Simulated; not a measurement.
# RhCs2Cl6, PBE: a self-consistent calculation at fixed positions

Program: an electronic-structure code (development build), plane waves with its own PAW datasets. The cell is a known structure type with other elements put in, then strained and with its atoms displaced. It was generated, and needn't be a real material.

## Input

Lengths are in Å, energies in eV and positions fractional. Keys for the starting density, mixing and convergence are left out.

```yaml
crystal:
  lattice:
    - [-0.092296, 4.999698, 5.125812]
    - [5.248712, -0.221074, 5.25459]
    - [5.185709, 5.065473, -0.158071]
  atoms:
    - { symbol: Rh, position: [0.035951, 0.986969, 0.9946] }
    - { symbol: Cs, position: [0.229425, 0.278209, 0.261897] }
    - { symbol: Cs, position: [0.744302, 0.749641, 0.717714] }
    - { symbol: Cl, position: [0.767046, 0.256742, 0.201225] }
    - { symbol: Cl, position: [0.23495, 0.767848, 0.216777] }
    - { symbol: Cl, position: [0.281299, 0.777215, 0.758169] }
    - { symbol: Cl, position: [0.771554, 0.191175, 0.788627] }
    - { symbol: Cl, position: [0.17901, 0.221918, 0.806868] }
    - { symbol: Cl, position: [0.786032, 0.723825, 0.251113] }
kpoints:
  mp_grid: { grid: [3, 3, 3], shift: [0.0, 0.0, 0.5] }
magnetization:
  spin_polarized: false
scf:
  occupations: { method: fermi_dirac }
  lower_state_search: "off"
hamiltonian:
  pseudopotentials: { kind: paw }
  xc: pbe
basis:
  ecutwfc: 420
```

## Result

- Free energy: -24231.2033 eV per cell, -2692.3559 eV per atom (its zero depends on the PAW datasets)
- Energy extrapolated to zero smearing: -24231.0810 eV per cell
- Valence electrons: 77
- k-points at the start of the run: 14
- Spin: not polarised

Electrons near each atom are the smooth valence density's integral over a sphere (radii in Å: Rh 1.40, Cs 1.40, Cl 1.28). The spheres may overlap, only waves up to 11 Å⁻¹ are summed, and the values aren't ionic charges.

| Atom | Electrons |
|---|---|
| Rh 1 | 16.52 |
| Cs 2 | 6.68 |
| Cs 3 | 6.70 |
| Cl 4 | 6.14 |
| Cl 5 | 6.28 |
| Cl 6 | 6.20 |
| Cl 7 | 6.17 |
| Cl 8 | 6.44 |
| Cl 9 | 6.14 |

Long-wave Fourier components of the smooth valence density, as the integral over the cell of the density times exp(-iG·r), in electrons:

| h k l | d, Å | Re | Im |
|---|---|---|---|
| 0 1 0 | 6.192 | 17.3 | 1.66 |
| 0 0 1 | 6.092 | 19.8 | 0.14 |
| 1 0 0 | 5.989 | 19.7 | -2.52 |
| 1 1 1 | 5.848 | 23.3 | -1.45 |
| 1 1 0 | 5.263 | 13.8 | -6.58 |
| 0 1 1 | 5.261 | 13.6 | 2.85 |
| 1 0 1 | 5.136 | 13.5 | -5.10 |
| 0 1 -1 | 3.781 | 13.2 | -7.13 |
| 1 0 -1 | 3.734 | 13.0 | -2.81 |
| 1 -1 0 | 3.732 | 11.1 | -1.18 |
| 1 2 1 | 3.708 | 12.3 | 0.95 |
| 1 1 2 | 3.621 | 12.3 | -1.29 |
| 2 1 1 | 3.578 | 11.1 | -7.28 |
| 1 2 0 | 3.219 | 13.6 | -1.85 |

This state isn't known to be the ground state.
